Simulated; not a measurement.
# Bi2Ag2K4, LDA with spin-orbit coupling: a self-consistent calculation at fixed positions

Program: an electronic-structure code (development build), plane waves with its own PAW datasets. The cell is strained, with displaced atoms. It was generated, and needn't be a real material.

## Input

Lengths are in Å, energies in eV and positions fractional. Keys for the starting density, mixing and convergence are left out.

```yaml
crystal:
  lattice:
    - [5.319064, 4.223617, -0.001796]
    - [5.372454, -4.290896, -0.003801]
    - [0.003355, -0.001515, -6.46658]
  atoms:
    - { symbol: Bi, position: [0.242979, 0.752415, 0.717228] }
    - { symbol: Bi, position: [0.747589, 0.262506, 0.241042] }
    - { symbol: Ag, position: [0.527918, 0.502238, 0.998267] }
    - { symbol: Ag, position: [0.504867, 0.492338, 0.516565] }
    - { symbol: K, position: [0.704511, 0.957792, 0.731563] }
    - { symbol: K, position: [0.285043, 0.021484, 0.248372] }
    - { symbol: K, position: [0.988417, 0.677366, 0.253268] }
    - { symbol: K, position: [0.015291, 0.320558, 0.77521] }
kpoints:
  mp_grid: { grid: [3, 3, 3], shift: [0.0, 0.0, 0.0] }
magnetization:
  noncollinear: true
  spin_orbit: true
scf:
  occupations: { method: fermi_dirac }
hamiltonian:
  pseudopotentials: { kind: paw_fr }
  xc: lda
basis:
  ecutwfc: 420
```

## Result

- Free energy: -45159.3797 eV per cell, -5644.9225 eV per atom (its zero depends on the PAW datasets)
- Energy extrapolated to zero smearing: -45159.3721 eV per cell
- Valence electrons: 104
- k-points at the start of the run: 14
- Spin: spinor wavefunctions, with every site's spin moment under 0.01 μB

Electrons near each atom are the smooth valence density's integral over a sphere (radii in Å: Bi 1.40, Ag 1.40, K 1.40). The spheres may overlap, only waves up to 11 Å⁻¹ are summed, and the values aren't ionic charges.

| Atom | Electrons |
|---|---|
| Bi 1 | 13.03 |
| Bi 2 | 13.08 |
| Ag 3 | 18.09 |
| Ag 4 | 18.11 |
| K 5 | 7.81 |
| K 6 | 7.82 |
| K 7 | 7.82 |
| K 8 | 7.82 |

Long-wave Fourier components of the smooth valence density, as the integral over the cell of the density times exp(-iG·r), in electrons:

| h k l | d, Å | Re | Im |
|---|---|---|---|
| 0 1 0 | 6.701 | -27.3 | 0.39 |
| 1 0 0 | 6.620 | -22.6 | 3.25 |
| 0 0 1 | 6.467 | -1.60 | 1.60 |
| 1 1 0 | 5.345 | 43.6 | -3.83 |
| 0 1 1 | 4.656 | -14.3 | -4.12 |
| 0 1 -1 | 4.651 | 11.7 | -2.39 |
| 1 0 1 | 4.626 | 11.7 | 2.67 |
| 1 0 -1 | 4.625 | -9.36 | 6.00 |
| 1 -1 0 | 4.257 | 3.58 | -5.24 |
| 1 1 1 | 4.122 | -3.26 | -4.42 |
| 1 1 -1 | 4.118 | -0.38 | -5.28 |
| 1 -1 -1 | 3.556 | 23.2 | -3.21 |
| 1 -1 1 | 3.555 | -21.1 | 1.47 |
| 0 2 0 | 3.351 | 12.7 | 3.81 |

This state isn't known to be the ground state.
